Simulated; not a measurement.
# Co2MnSn, PBE: a self-consistent calculation at fixed positions

Program: an electronic-structure code (development build), plane waves with its own PAW datasets. The cell is a known structure type with other elements put in, at an estimated volume. It was generated, and needn't be a real material.

## Input

Lengths are in Å, energies in eV and positions fractional. Keys for the starting density, mixing and convergence are left out.

```yaml
crystal:
  lattice:
    - [0.0, 3.048233, 3.048233]
    - [3.048233, 0.0, 3.048233]
    - [3.048233, 3.048233, 0.0]
  atoms:
    - { symbol: Co, position: [0.25, 0.25, 0.25] }
    - { symbol: Co, position: [0.75, 0.75, 0.75] }
    - { symbol: Mn, position: [0.0, 0.0, 0.0] }
    - { symbol: Sn, position: [0.5, 0.5, 0.5] }
kpoints:
  mp_grid: { grid: [5, 5, 5], shift: [0.0, 0.0, 0.0] }
magnetization:
  spin_polarized: false
scf:
  occupations: { method: fermi_dirac, width: 0.0541 }
  lower_state_search: "off"
hamiltonian:
  pseudopotentials: { kind: paw }
  xc: pbe
basis:
  ecutwfc: 420
```

## Result

- Free energy: -20173.7555 eV per cell, -5043.4389 eV per atom (its zero depends on the PAW datasets)
- Energy extrapolated to zero smearing: -20173.6771 eV per cell
- Valence electrons: 63
- k-points at the start of the run: 10
- Spin: not polarised

Electrons near each atom are the smooth valence density's integral over a sphere (radii in Å: Co 1.39, Mn 1.40, Sn 1.40). The spheres may overlap, only waves up to 11 Å⁻¹ are summed, and the values aren't ionic charges.

| Atom | Electrons |
|---|---|
| Co 1 | 16.67 |
| Co 2 | 16.67 |
| Mn 3 | 14.49 |
| Sn 4 | 12.55 |

Long-wave Fourier components of the smooth valence density, as its integral over the cell times exp(-iG·r), in electrons:

| h k l | d, Å | Re | Im |
|---|---|---|---|
| 0 0 1 | 3.520 | 2.14 | 0.00 |
| 0 1 0 | 3.520 | 2.14 | 0.00 |
| 1 0 0 | 3.520 | 2.14 | 0.00 |
| 1 1 1 | 3.520 | 2.14 | 0.00 |
| 0 1 1 | 3.048 | -6.70 | 0.00 |
| 1 0 1 | 3.048 | -6.70 | 0.00 |
| 1 1 0 | 3.048 | -6.70 | 0.00 |
| 0 1 -1 | 2.155 | 34.1 | 0.00 |
| 1 0 -1 | 2.155 | 34.1 | 0.00 |
| 1 1 2 | 2.155 | 34.1 | 0.00 |
| 1 2 1 | 2.155 | 34.1 | 0.00 |
| 1 -1 0 | 2.155 | 34.1 | 0.00 |
| 2 1 1 | 2.155 | 34.1 | 0.00 |
| 0 1 2 | 1.838 | 2.17 | 0.00 |

This state isn't known to be the ground state.
